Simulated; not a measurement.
# Hg4F4, a composed functional: a self-consistent calculation at fixed positions

Program: an electronic-structure code (development build), plane waves with its own PAW datasets. The cell is strained, with displaced atoms. It was generated, and needn't be a real material.

## Input

Lengths are in Å, energies in eV and positions fractional. Keys for the starting density, mixing and convergence are left out.

```yaml
crystal:
  lattice:
    - [0.229103, 7.198178, 0.169607]
    - [3.85531, 0.114552, -0.018751]
    - [2.012853, 1.730542, -5.443554]
  atoms:
    - { symbol: Hg, position: [0.043589, 0.075019, 0.781106] }
    - { symbol: Hg, position: [0.544032, 0.071643, 0.770809] }
    - { symbol: Hg, position: [0.477887, 0.913939, 0.235239] }
    - { symbol: Hg, position: [0.938946, 0.877995, 0.235141] }
    - { symbol: F, position: [0.170642, 0.26926, 0.373001] }
    - { symbol: F, position: [0.654477, 0.281046, 0.362693] }
    - { symbol: F, position: [0.320951, 0.60712, 0.671905] }
    - { symbol: F, position: [0.864855, 0.654034, 0.676648] }
kpoints:
  mp_grid: { grid: [3, 5, 4], shift: [0.5, 0.5, 0.0] }
magnetization:
  spin_polarized: false
scf:
  occupations: { method: fermi_dirac }
  lower_state_search: "off"
hamiltonian:
  pseudopotentials: { kind: paw }
  xc: { exchange: r2scan, correlation: pbe }
basis:
  ecutwfc: 500
```

## Result

- Free energy: -58541.5693 eV per cell, -7317.6962 eV per atom (its zero depends on the PAW datasets)
- Energy extrapolated to zero smearing: -58541.5690 eV per cell
- Valence electrons: 108
- k-points at the start of the run: 31
- Spin: not polarised

Electrons near each atom are the smooth valence density's integral over a sphere (radii in Å: Hg 1.40, F 0.96). The spheres may overlap, only waves up to 11 Å⁻¹ are summed, and the values aren't ionic charges.

| Atom | Electrons |
|---|---|
| Hg 1 | 18.48 |
| Hg 2 | 18.45 |
| Hg 3 | 18.42 |
| Hg 4 | 18.48 |
| F 5 | 6.67 |
| F 6 | 6.69 |
| F 7 | 6.66 |
| F 8 | 6.68 |

Long-wave Fourier components of the smooth valence density, as its integral over the cell times exp(-iG·r), in electrons:

| h k l | d, Å | Re | Im |
|---|---|---|---|
| 1 0 0 | 6.921 | -0.10 | 2.86 |
| 0 0 1 | 5.472 | -5.84 | 1.66 |
| 1 0 1 | 5.002 | 5.08 | 4.03 |
| 1 0 -1 | 3.819 | -3.62 | -1.36 |
| 0 1 1 | 3.645 | 24.7 | 0.58 |
| 0 1 0 | 3.618 | 38.1 | 1.48 |
| 2 0 0 | 3.461 | 37.2 | -1.08 |
| 1 1 1 | 3.434 | 1.84 | 2.32 |
| 2 0 1 | 3.365 | 22.1 | 1.18 |
| 1 -1 0 | 3.256 | 0.83 | -0.13 |
| 1 1 0 | 3.158 | -5.55 | 6.87 |
| 1 -1 -1 | 3.050 | 0.82 | 0.89 |
| 1 0 2 | 2.819 | 1.26 | -3.03 |
| 0 0 2 | 2.736 | -51.3 | 4.96 |

This state isn't known to be the ground state.
